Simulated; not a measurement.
# Te6Li12Zn2AgAu, a composed functional: a self-consistent calculation at fixed positions

Program: an electronic-structure code (development build), plane waves with its own PAW datasets. The cell is a stack of two films. It was generated, and needn't be a real material.

## Input

Lengths are in Å, energies in eV and positions fractional. Keys for the starting density, mixing and convergence are left out.

```yaml
crystal:
  lattice:
    - [4.672091, 0.090368, 0.033908]
    - [-2.257784, 3.870085, -0.129841]
    - [0.207921, -0.799289, 27.651335]
  atoms:
    - { symbol: Te, position: [0.379209, 0.937011, 0.068175] }
    - { symbol: Te, position: [0.053837, 0.279843, 0.210659] }
    - { symbol: Te, position: [0.716159, 0.642162, 0.350042] }
    - { symbol: Te, position: [0.367571, 0.948581, 0.492693] }
    - { symbol: Te, position: [0.047626, 0.285838, 0.63237] }
    - { symbol: Te, position: [0.719442, 0.627938, 0.76656] }
    - { symbol: Li, position: [0.042219, 0.293896, 0.106611] }
    - { symbol: Li, position: [0.722582, 0.628899, 0.243572] }
    - { symbol: Li, position: [0.344493, 0.951643, 0.384343] }
    - { symbol: Li, position: [0.044584, 0.288104, 0.522245] }
    - { symbol: Li, position: [0.732314, 0.648159, 0.664427] }
    - { symbol: Li, position: [0.373822, 0.957442, 0.804585] }
    - { symbol: Li, position: [0.708933, 0.638295, 0.033135] }
    - { symbol: Li, position: [0.373824, 0.967392, 0.17431] }
    - { symbol: Li, position: [0.021825, 0.271839, 0.312235] }
    - { symbol: Li, position: [0.696537, 0.615844, 0.453778] }
    - { symbol: Li, position: [0.391511, 0.972674, 0.593947] }
    - { symbol: Li, position: [0.034189, 0.289502, 0.734919] }
    - { symbol: Zn, position: [0.128023, 0.913616, 0.903381] }
    - { symbol: Zn, position: [0.471331, 0.569111, 0.965745] }
    - { symbol: Ag, position: [0.480484, 0.562796, 0.873388] }
    - { symbol: Au, position: [0.810094, 0.249682, 0.932414] }
kpoints:
  mp_grid: { grid: [5, 5, 1], shift: [0.0, 0.5, 0.0] }
magnetization:
  spin_polarized: false
scf:
  occupations: { method: fermi_dirac }
  lower_state_search: "off"
hamiltonian:
  pseudopotentials: { kind: paw }
  xc:
    exchange: { pbe: { weight: 1.0, kappa: 1.292, mu: 0.1373 } }
    correlation: lda
basis:
  ecutwfc: 420
```

## Result

- Free energy: -71616.0553 eV per cell, -3255.2752 eV per atom (its zero depends on the PAW datasets)
- Energy extrapolated to zero smearing: -71616.0229 eV per cell
- Valence electrons: 194
- k-points at the start of the run: 13
- Spin: not polarised

Electrons near each atom are the smooth valence density's integral over a sphere (radii in Å: Te 1.40, Li 1.40, Zn 1.40, Ag 1.40, Au 1.40). The spheres may overlap, only waves up to 11 Å⁻¹ are summed, and the values aren't ionic charges.

| Atom | Electrons |
|---|---|
| Te 1 | 14.23 |
| Te 2 | 14.29 |
| Te 3 | 14.28 |
| Te 4 | 14.28 |
| Te 5 | 14.28 |
| Te 6 | 14.26 |
| Li 7 | 2.56 |
| Li 8 | 2.60 |
| Li 9 | 2.57 |
| Li 10 | 2.60 |
| Li 11 | 2.63 |
| Li 12 | 2.55 |
| Li 13 | 2.85 |
| Li 14 | 2.59 |
| Li 15 | 2.59 |
| Li 16 | 2.56 |
| Li 17 | 2.58 |
| Li 18 | 2.64 |
| Zn 19 | 11.13 |
| Zn 20 | 11.17 |
| Ag 21 | 18.04 |
| Au 22 | 17.80 |

Long-wave Fourier components of the smooth valence density, as its integral over the cell times exp(-iG·r), in electrons:

| h k l | d, Å | Re | Im |
|---|---|---|---|
| 0 0 1 | 27.614 | 30.3 | 19.3 |
| 0 0 2 | 13.807 | 14.1 | 28.4 |
| 0 0 3 | 9.205 | -1.14 | 27.9 |
| 0 0 4 | 6.904 | -11.9 | 18.4 |
| 0 0 5 | 5.523 | -17.7 | 5.89 |
| 0 0 6 | 4.602 | -13.4 | -5.93 |
| 1 0 0 | 4.081 | -10.6 | 2.09 |
| 1 0 -1 | 4.046 | -6.73 | 7.31 |
| 1 0 1 | 4.028 | -19.1 | -4.66 |
| 0 0 7 | 3.945 | -70.1 | -31.3 |
| 1 -1 0 | 3.939 | 11.6 | 10.3 |
| 1 0 -2 | 3.930 | -0.80 | 4.45 |
| 1 -1 1 | 3.924 | 1.03 | 17.7 |
| 0 1 0 | 3.908 | -11.8 | 3.21 |

This state isn't known to be the ground state.
